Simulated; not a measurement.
# NBOH2, CAM-B3LYP: a self-consistent calculation at fixed positions

Program: an electronic-structure code (development build), plane waves with its own PAW datasets. The system is an isolated atom, molecule or cluster in a periodic box.

## Input

Lengths are in Å, energies in eV and positions fractional. Keys for the starting density, mixing and convergence are left out.

```yaml
crystal:
  lattice:
    - [12.260496, 0.0, 0.0]
    - [0.0, 11.572625, 0.0]
    - [0.0, 0.0, 10.212432]
  atoms:
    - { symbol: "N", position: [0.430934446, 0.518840147, 0.529401895] }
    - { symbol: B, position: [0.554925448, 0.496219882, 0.528070873] }
    - { symbol: O, position: [0.385997436, 0.591059071, 0.463407739] }
    - { symbol: H, position: [0.614002564, 0.573035552, 0.501514971] }
    - { symbol: H, position: [0.587275742, 0.408940929, 0.536592261] }
kpoints:
  mp_grid: { grid: [1, 1, 1], shift: [0, 0, 0] }
magnetization:
  spin_polarized: false
scf:
  occupations: { method: fermi_dirac }
hamiltonian:
  pseudopotentials: { kind: paw }
  xc: cam_b3lyp
basis:
  ecutwfc: 420
```

## Result

- Free energy: -1137.5875 eV per cell, -227.5175 eV per atom (its zero depends on the PAW datasets)
- Valence electrons: 16
- k-points at the start of the run: 1
- Spin: not polarised

Electrons near each atom are the smooth valence density's integral over a sphere (radii in Å: N 1.02, B 1.15, O 0.95, H 0.66). The spheres may overlap, only waves up to 11 Å⁻¹ are summed, and the values aren't ionic charges.

| Atom | Electrons |
|---|---|
| N 1 | 5.56 |
| B 2 | 3.45 |
| O 3 | 5.92 |
| H 4 | 0.80 |
| H 5 | 0.88 |

Long-wave Fourier components of the smooth valence density, as its integral over the cell times exp(-iG·r), in electrons:

| h k l | d, Å | Re | Im |
|---|---|---|---|
| 1 0 0 | 12.261 | -13.0 | -3.94 |
| 0 1 0 | 11.573 | -14.2 | 3.64 |
| 0 0 1 | 10.212 | -15.0 | 0.26 |
| 1 1 0 | 8.416 | 14.0 | 0.68 |
| 1 -1 0 | 8.416 | 9.32 | 6.07 |
| 1 0 1 | 7.847 | 11.5 | 3.30 |
| 1 0 -1 | 7.847 | 13.0 | 4.09 |
| 0 1 1 | 7.657 | 14.2 | -3.85 |
| 0 1 -1 | 7.657 | 12.6 | -3.04 |
| 1 1 1 | 6.495 | -13.2 | -0.49 |
| 1 1 -1 | 6.495 | -13.1 | -0.74 |
| 1 -1 1 | 6.495 | -7.61 | -4.84 |
| 1 -1 -1 | 6.495 | -9.91 | -6.58 |
| 2 0 0 | 6.130 | 5.90 | 5.77 |

This state isn't known to be the ground state.
